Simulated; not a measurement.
# Ba2Sb2Li2, PBE: a self-consistent calculation at fixed positions

Program: an electronic-structure code (development build), plane waves with its own PAW datasets. The cell is strained, with displaced atoms. It was generated, and needn't be a real material.

## Input

Lengths are in Å, energies in eV and positions fractional. Keys for the starting density, mixing and convergence are left out.

```yaml
crystal:
  lattice:
    - [4.874948, 0.000804, -0.000825]
    - [-2.436778, 4.222385, 0.002286]
    - [-0.001517, 0.003983, 8.974382]
  atoms:
    - { symbol: Ba, position: [0.977983, 0.970453, 0.00214] }
    - { symbol: Ba, position: [0.018399, 0.986177, 0.482461] }
    - { symbol: Sb, position: [0.693325, 0.304476, 0.239566] }
    - { symbol: Sb, position: [0.350671, 0.672272, 0.740097] }
    - { symbol: Li, position: [0.297478, 0.620851, 0.247266] }
    - { symbol: Li, position: [0.679532, 0.30611, 0.750711] }
kpoints:
  mp_grid: { grid: [4, 4, 2], shift: [0.0, 0.0, 0.5] }
magnetization:
  spin_polarized: false
scf:
  occupations: { method: fermi_dirac }
  lower_state_search: "off"
hamiltonian:
  pseudopotentials: { kind: paw }
  xc: pbe
basis:
  ecutwfc: 420
```

## Result

- Free energy: -25282.9442 eV per cell, -4213.8240 eV per atom (its zero depends on the PAW datasets)
- Energy extrapolated to zero smearing: -25282.9424 eV per cell
- Valence electrons: 56
- k-points at the start of the run: 16
- Spin: not polarised

Electrons near each atom are the smooth valence density's integral over a sphere (radii in Å: Ba 1.40, Sb 1.40, Li 1.40). The spheres may overlap, only waves up to 11 Å⁻¹ are summed, and the values aren't ionic charges.

| Atom | Electrons |
|---|---|
| Ba 1 | 7.37 |
| Ba 2 | 7.37 |
| Sb 3 | 13.25 |
| Sb 4 | 13.19 |
| Li 5 | 2.72 |
| Li 6 | 2.67 |

Long-wave Fourier components of the smooth valence density, as the integral over the cell of the density times exp(-iG·r), in electrons:

| h k l | d, Å | Re | Im |
|---|---|---|---|
| 0 0 1 | 8.974 | 0.16 | -1.03 |
| 0 0 2 | 4.487 | -16.2 | -1.93 |
| 0 1 0 | 4.223 | -0.58 | 0.28 |
| 1 0 0 | 4.223 | -1.32 | 1.52 |
| 1 -1 0 | 4.221 | -5.27 | 1.95 |
| 0 1 1 | 3.822 | -16.1 | -1.98 |
| 1 0 1 | 3.821 | 14.9 | -1.08 |
| 1 -1 -1 | 3.821 | 13.1 | -2.70 |
| 1 0 -1 | 3.821 | -14.6 | 5.89 |
| 0 1 -1 | 3.820 | 16.1 | 0.48 |
| 1 -1 1 | 3.819 | -13.4 | 2.14 |
| 0 1 2 | 3.076 | 16.1 | 3.64 |
| 1 -1 -2 | 3.076 | 19.5 | -5.64 |
| 1 0 2 | 3.075 | 17.1 | 0.74 |

This state isn't known to be the ground state.
